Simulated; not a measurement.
# Sr2Ga2H2Si2, a composed functional: a self-consistent calculation at fixed positions

Program: an electronic-structure code (development build), plane waves with its own PAW datasets. The cell is strained, with displaced atoms. It was generated, and needn't be a real material.

## Input

Lengths are in Å, energies in eV and positions fractional. Keys for the starting density, mixing and convergence are left out.

```yaml
crystal:
  lattice:
    - [2.136149, 3.526915, -5.161291]
    - [-2.032435, 3.57785, 0.080344]
    - [2.104225, 3.730111, 5.295253]
  atoms:
    - { symbol: Sr, position: [0.036853, 0.989255, 0.017459] }
    - { symbol: Sr, position: [0.555102, 0.968426, 0.514349] }
    - { symbol: Ga, position: [0.038409, 0.716288, 0.600476] }
    - { symbol: Ga, position: [0.532968, 0.701498, 0.119962] }
    - { symbol: H, position: [0.430202, 0.620053, 0.333395] }
    - { symbol: H, position: [0.88031, 0.626992, 0.776] }
    - { symbol: Si, position: [0.451887, 0.343778, 0.889559] }
    - { symbol: Si, position: [0.921723, 0.363556, 0.368227] }
kpoints:
  mp_grid: { grid: [3, 5, 3], shift: [0.0, 0.0, 0.5] }
magnetization:
  spin_polarized: false
scf:
  occupations: { method: fermi_dirac, width: 0.1089 }
  lower_state_search: "off"
hamiltonian:
  pseudopotentials: { kind: paw }
  xc: { exchange: r2scan, correlation: pbe }
basis:
  ecutwfc: 500
```

## Result

- Free energy: -16002.5445 eV per cell, -2000.3181 eV per atom (its zero depends on the PAW datasets)
- Energy extrapolated to zero smearing: -16002.5440 eV per cell
- Valence electrons: 56
- k-points at the start of the run: 23
- Spin: not polarised

Electrons near each atom are the smooth valence density's integral over a sphere (radii in Å: Sr 1.40, Ga 1.40, H 0.66, Si 1.40). The spheres may overlap, only waves up to 11 Å⁻¹ are summed, and the values aren't ionic charges.

| Atom | Electrons |
|---|---|
| Sr 1 | 8.01 |
| Sr 2 | 8.08 |
| Ga 3 | 12.21 |
| Ga 4 | 12.35 |
| H 5 | 0.71 |
| H 6 | 0.71 |
| Si 7 | 3.27 |
| Si 8 | 3.35 |

Long-wave Fourier components of the smooth valence density, as its integral over the cell times exp(-iG·r), in electrons:

| h k l | d, Å | Re | Im |
|---|---|---|---|
| 0 0 1 | 6.008 | -0.99 | -1.44 |
| 1 0 0 | 5.929 | -0.21 | 1.25 |
| 1 0 -1 | 5.225 | -9.46 | -12.0 |
| 0 1 1 | 3.877 | 0.36 | -1.26 |
| 1 1 0 | 3.778 | 1.31 | -0.34 |
| 1 0 1 | 3.635 | -3.62 | 9.86 |
| 1 1 1 | 3.600 | -3.87 | -16.9 |
| 0 1 0 | 3.559 | 2.54 | 19.0 |
| 1 0 -2 | 3.159 | 2.03 | -0.24 |
| 2 0 -1 | 3.124 | 0.12 | 2.75 |
| 0 1 2 | 3.022 | 27.6 | 4.42 |
| 0 0 2 | 3.004 | 11.4 | -16.5 |
| 1 -1 -1 | 2.977 | 3.87 | 12.5 |
| 2 0 0 | 2.965 | 25.8 | -10.0 |

This state isn't known to be the ground state.
